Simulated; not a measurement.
# Na4Al4Te8, a composed functional: a self-consistent calculation at fixed positions

Program: an electronic-structure code (development build), plane waves with its own PAW datasets. The cell is a slab in vacuum. It was generated, and needn't be a real material.

## Input

Lengths are in Å, energies in eV and positions fractional. Keys for the starting density, mixing and convergence are left out.

```yaml
crystal:
  lattice:
    - [6.394519, 0.0, 0.0]
    - [-1.86164, -6.391486, 0.0]
    - [0.0, 0.0, 25.77370973]
  atoms:
    - { symbol: Na, position: [0.886175, 0.121189, 0.35487954] }
    - { symbol: Na, position: [0.488796, 0.586916, 0.53296632] }
    - { symbol: Na, position: [0.6385, 0.323159, 0.43520963] }
    - { symbol: Na, position: [0.275731, 0.751263, 0.65614222] }
    - { symbol: Al, position: [0.159796, 0.879195, 0.45012463] }
    - { symbol: Al, position: [0.730313, 0.312873, 0.63212407] }
    - { symbol: Al, position: [0.413527, 0.611889, 0.35555767] }
    - { symbol: Al, position: [0.958812, 0.101494, 0.53335393] }
    - { symbol: Te, position: [0.627536, 0.827598, 0.43266966] }
    - { symbol: Te, position: [0.210745, 0.294061, 0.63125999] }
    - { symbol: Te, position: [0.478855, 0.26174, 0.32979343] }
    - { symbol: Te, position: [0.990186, 0.720287, 0.53603207] }
    - { symbol: Te, position: [0.059953, 0.697748, 0.3463537] }
    - { symbol: Te, position: [0.568047, 0.118756, 0.55145268] }
    - { symbol: Te, position: [0.16574, 0.235563, 0.45256155] }
    - { symbol: Te, position: [0.749837, 0.685066, 0.67020658] }
kpoints:
  mp_grid: { grid: [3, 3, 1], shift: [0.5, 0.0, 0.0] }
magnetization:
  spin_polarized: false
scf:
  occupations: { method: fermi_dirac }
  lower_state_search: "off"
hamiltonian:
  pseudopotentials: { kind: paw }
  xc: { exchange: { rpw86: 0.17, slater: 0.83 }, correlation: pbe }
efield:
  axis: 3
  dipole_correction: true
basis:
  ecutwfc: 420
```

## Result

- Free energy: -62384.7292 eV per cell, -3899.0456 eV per atom (its zero depends on the PAW datasets)
- Energy extrapolated to zero smearing: -62384.7173 eV per cell
- Valence electrons: 176
- k-points at the start of the run: 5
- Spin: not polarised

Electrons near each atom are the smooth valence density's integral over a sphere (radii in Å: Na 1.40, Al 1.40, Te 1.40). The spheres may overlap, only waves up to 11 Å⁻¹ are summed, and the values aren't ionic charges.

| Atom | Electrons |
|---|---|
| Na 1 | 8.27 |
| Na 2 | 8.26 |
| Na 3 | 8.33 |
| Na 4 | 8.20 |
| Al 5 | 2.11 |
| Al 6 | 1.84 |
| Al 7 | 2.06 |
| Al 8 | 2.12 |
| Te 9 | 14.16 |
| Te 10 | 14.02 |
| Te 11 | 14.13 |
| Te 12 | 14.18 |
| Te 13 | 14.12 |
| Te 14 | 14.20 |
| Te 15 | 14.34 |
| Te 16 | 14.06 |

Long-wave Fourier components of the smooth valence density, as the integral over the cell of the density times exp(-iG·r), in electrons:

| h k l | d, Å | Re | Im |
|---|---|---|---|
| 0 0 1 | 25.774 | -132 | -5.75 |
| 0 0 2 | 12.887 | 38.2 | 6.87 |
| 0 0 3 | 8.591 | 29.1 | -3.35 |
| 0 0 4 | 6.443 | -30.1 | -0.87 |
| 0 1 0 | 6.391 | -3.47 | 0.42 |
| 0 1 1 | 6.204 | -14.8 | -6.03 |
| 0 1 -1 | 6.204 | 12.9 | 9.07 |
| 1 0 0 | 6.139 | -6.34 | 0.78 |
| 1 0 1 | 5.972 | 6.58 | -0.43 |
| 1 0 -1 | 5.972 | 4.56 | -1.97 |
| 0 1 2 | 5.726 | 20.5 | 4.83 |
| 0 1 -2 | 5.726 | -2.54 | -13.4 |
| 1 0 2 | 5.543 | -10.6 | 3.51 |
| 1 0 -2 | 5.543 | 0.93 | 2.69 |

This state isn't known to be the ground state.
